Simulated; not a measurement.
# Pb2Pr, PBE: a self-consistent calculation at fixed positions

Program: an electronic-structure code (development build), plane waves with its own PAW datasets. The cell is a known structure type with other elements put in, then strained and with its atoms displaced. It was generated, and needn't be a real material.

## Input

Lengths are in Å, energies in eV and positions fractional. Keys for the starting density, mixing and convergence are left out.

```yaml
crystal:
  lattice:
    - [5.036229, 0.020457, 0.015908]
    - [-2.500398, 4.30745, -0.021608]
    - [0.011418, -0.011317, 3.558335]
  atoms:
    - { symbol: Pb, position: [0.349185, 0.672419, 0.451639] }
    - { symbol: Pb, position: [0.658108, 0.312003, 0.53821] }
    - { symbol: Pr, position: [0.004185, 0.988534, 0.991459] }
kpoints:
  mp_grid: { grid: [4, 4, 5], shift: [0.5, 0.0, 0.0] }
magnetization:
  spin_polarized: false
scf:
  occupations: { method: fermi_dirac }
  lower_state_search: "off"
hamiltonian:
  pseudopotentials: { kind: paw }
  xc: pbe
basis:
  ecutwfc: 420
```

## Result

- Free energy: -30746.9530 eV per cell, -10248.9843 eV per atom (its zero depends on the PAW datasets)
- Energy extrapolated to zero smearing: -30746.7238 eV per cell
- Valence electrons: 41
- k-points at the start of the run: 40
- Spin: not polarised

Electrons near each atom are the smooth valence density's integral over a sphere (radii in Å: Pb 1.40, Pr 1.40). The spheres may overlap, only waves up to 11 Å⁻¹ are summed, and the values aren't ionic charges.

| Atom | Electrons |
|---|---|
| Pb 1 | 12.25 |
| Pb 2 | 12.25 |
| Pr 3 | 10.52 |

Long-wave Fourier components of the smooth valence density, as its integral over the cell times exp(-iG·r), in electrons:

| h k l | d, Å | Re | Im |
|---|---|---|---|
| 1 0 0 | 4.366 | -3.02 | 0.04 |
| 1 -1 0 | 4.335 | -1.88 | -0.09 |
| 0 1 0 | 4.317 | -0.22 | 0.19 |
| 0 0 1 | 3.558 | -10.1 | -0.17 |
| 1 -1 1 | 2.762 | 14.7 | -0.61 |
| 1 0 1 | 2.761 | 9.25 | 0.17 |
| 1 0 -1 | 2.755 | 15.2 | -0.96 |
| 0 1 -1 | 2.755 | 7.08 | 0.13 |
| 1 -1 -1 | 2.739 | 8.18 | -1.09 |
| 0 1 1 | 2.737 | 13.5 | 1.32 |
| 2 -1 0 | 2.518 | 16.2 | -1.67 |
| 1 1 0 | 2.508 | 16.1 | 0.50 |
| 1 -2 0 | 2.490 | 15.9 | -2.14 |
| 2 0 0 | 2.183 | -0.45 | 0.00 |

This state isn't known to be the ground state.
